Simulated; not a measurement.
# BaInGeH, PBE: a self-consistent calculation at fixed positions

Program: an electronic-structure code (development build), plane waves with its own PAW datasets. The cell is a known structure type with other elements put in, at an estimated volume. It was generated, and needn't be a real material.

## Input

Lengths are in Å, energies in eV and positions fractional. Keys for the starting density, mixing and convergence are left out.

```yaml
crystal:
  lattice:
    - [2.278016, 3.945637, 0.0]
    - [-2.278016, 3.945637, 0.0]
    - [0.0, 0.0, 5.4696]
  atoms:
    - { symbol: Ba, position: [0.0, 0.0, 0.0] }
    - { symbol: In, position: [0.66667, 0.66666, 0.5395] }
    - { symbol: Ge, position: [0.33333, 0.33334, 0.4551] }
    - { symbol: H, position: [0.66667, 0.66666, 0.8703] }
kpoints:
  mp_grid: { grid: [5, 5, 4], shift: [0.0, 0.0, 0.5] }
magnetization:
  spin_polarized: false
scf:
  occupations: { method: gaussian, width: 0.0446 }
  lower_state_search: "off"
hamiltonian:
  pseudopotentials: { kind: paw }
  xc: pbe
basis:
  ecutwfc: 420
```

## Result

- Free energy: -15859.8296 eV per cell, -3964.9574 eV per atom (its zero depends on the PAW datasets)
- Energy extrapolated to zero smearing: -15859.8296 eV per cell
- Valence electrons: 38
- k-points at the start of the run: 14
- Spin: not polarised

Electrons near each atom are the smooth valence density's integral over a sphere (radii in Å: Ba 1.40, In 1.40, Ge 1.40, H 0.66). The spheres may overlap, only waves up to 11 Å⁻¹ are summed, and the values aren't ionic charges.

| Atom | Electrons |
|---|---|
| Ba 1 | 7.36 |
| In 2 | 11.63 |
| Ge 3 | 12.94 |
| H 4 | 0.67 |

Long-wave Fourier components of the smooth valence density, as its integral over the cell times exp(-iG·r), in electrons:

| h k l | d, Å | Re | Im |
|---|---|---|---|
| 0 0 1 | 5.470 | -14.8 | -0.15 |
| 0 1 0 | 3.946 | -5.57 | -0.96 |
| 1 0 0 | 3.946 | -5.57 | -0.96 |
| 1 1 0 | 3.946 | -5.57 | 0.96 |
| 0 1 1 | 3.200 | 7.61 | 2.28 |
| 0 1 -1 | 3.200 | 16.9 | 1.97 |
| 1 0 1 | 3.200 | 7.61 | 2.28 |
| 1 0 -1 | 3.200 | 16.9 | 1.97 |
| 1 1 1 | 3.200 | 16.9 | -1.97 |
| 1 1 -1 | 3.200 | 7.61 | -2.28 |
| 0 0 2 | 2.735 | 16.5 | 2.26 |
| 1 2 0 | 2.278 | 15.9 | 0.00 |
| 1 -1 0 | 2.278 | 15.9 | 0.00 |
| 2 1 0 | 2.278 | 15.9 | 0.00 |

This state isn't known to be the ground state.
